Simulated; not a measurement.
# H6N2F6Ga2, PBE: a self-consistent calculation at fixed positions

Program: an electronic-structure code (development build), plane waves with its own PAW datasets. The cell is a crystal's, with a point defect. It was generated, and needn't be a real material.

## Input

Lengths are in Å, energies in eV and positions fractional. Keys for the starting density, mixing and convergence are left out.

```yaml
crystal:
  lattice:
    - [-5.211242, 0.063901, 0.055132]
    - [0.063901, -5.305001, 0.040009]
    - [-0.081889, 2.616261, 4.795616]
  atoms:
    - { symbol: H, position: [0.768435, 0.337643, 0.1771] }
    - { symbol: "N", position: [0.231328, 0.845369, 0.180818] }
    - { symbol: F, position: [0.719445, 0.960456, 0.419531] }
    - { symbol: F, position: [0.275484, 0.457025, 0.415243] }
    - { symbol: F, position: [0.502104, 0.40412, 0.807147] }
    - { symbol: F, position: [0.502222, 0.907433, 0.815292] }
    - { symbol: H, position: [0.71398, 0.548185, 0.269624] }
    - { symbol: H, position: [0.27756, 0.725071, 0.270042] }
    - { symbol: H, position: [0.28397, 0.048764, 0.270863] }
    - { symbol: "N", position: [0.720163, 0.225162, 0.271085] }
    - { symbol: Ga, position: [0.750363, 0.151828, 0.805335] }
    - { symbol: Ga, position: [0.249757, 0.651838, 0.807533] }
    - { symbol: H, position: [0.936597, 0.368536, 0.234991] }
    - { symbol: H, position: [0.061647, 0.863571, 0.228817] }
    - { symbol: F, position: [0.002551, 0.387826, 0.775749] }
    - { symbol: F, position: [0.999842, 0.886374, 0.771175] }
kpoints:
  mp_grid: { grid: [4, 4, 4], shift: [0.0, 0.5, 0.0] }
magnetization:
  spin_polarized: false
scf:
  occupations: { method: fermi_dirac }
  lower_state_search: "off"
hamiltonian:
  pseudopotentials: { kind: paw }
  xc: pbe
basis:
  ecutwfc: 420
```

## Result

- Free energy: -13275.0819 eV per cell, -829.6926 eV per atom (its zero depends on the PAW datasets)
- Energy extrapolated to zero smearing: -13275.0819 eV per cell
- Valence electrons: 84
- k-points at the start of the run: 32
- Spin: not polarised

Electrons near each atom are the smooth valence density's integral over a sphere (radii in Å: H 0.66, N 1.02, F 0.96, Ga 1.40). The spheres may overlap, only waves up to 11 Å⁻¹ are summed, and the values aren't ionic charges.

| Atom | Electrons |
|---|---|
| H 1 | 1.22 |
| N 2 | 5.82 |
| F 3 | 6.70 |
| F 4 | 6.71 |
| F 5 | 6.78 |
| F 6 | 6.82 |
| H 7 | 0.54 |
| H 8 | 0.97 |
| H 9 | 1.00 |
| N 10 | 4.81 |
| Ga 11 | 13.43 |
| Ga 12 | 13.83 |
| H 13 | 0.65 |
| H 14 | 1.21 |
| F 15 | 6.81 |
| F 16 | 6.78 |

Long-wave Fourier components of the smooth valence density, as its integral over the cell times exp(-iG·r), in electrons:

| h k l | d, Å | Re | Im |
|---|---|---|---|
| 1 0 0 | 5.209 | -1.54 | -0.02 |
| 0 0 1 | 4.814 | 4.51 | 25.7 |
| 0 1 0 | 4.676 | 2.56 | -0.75 |
| 0 1 -1 | 4.615 | 1.68 | 4.13 |
| 1 0 1 | 3.574 | -0.53 | -0.69 |
| 1 -1 1 | 3.510 | -18.0 | -15.2 |
| 1 -1 0 | 3.499 | -20.7 | 17.9 |
| 1 0 -1 | 3.499 | -0.30 | -3.08 |
| 1 1 0 | 3.460 | 20.4 | 19.8 |
| 1 1 -1 | 3.402 | 16.3 | -15.1 |
| 0 1 1 | 2.765 | 0.20 | -0.14 |
| 0 1 -2 | 2.727 | -3.33 | 2.56 |
| 0 2 -1 | 2.652 | -9.56 | -2.61 |
| 2 0 0 | 2.605 | -12.8 | -2.22 |

This state isn't known to be the ground state.
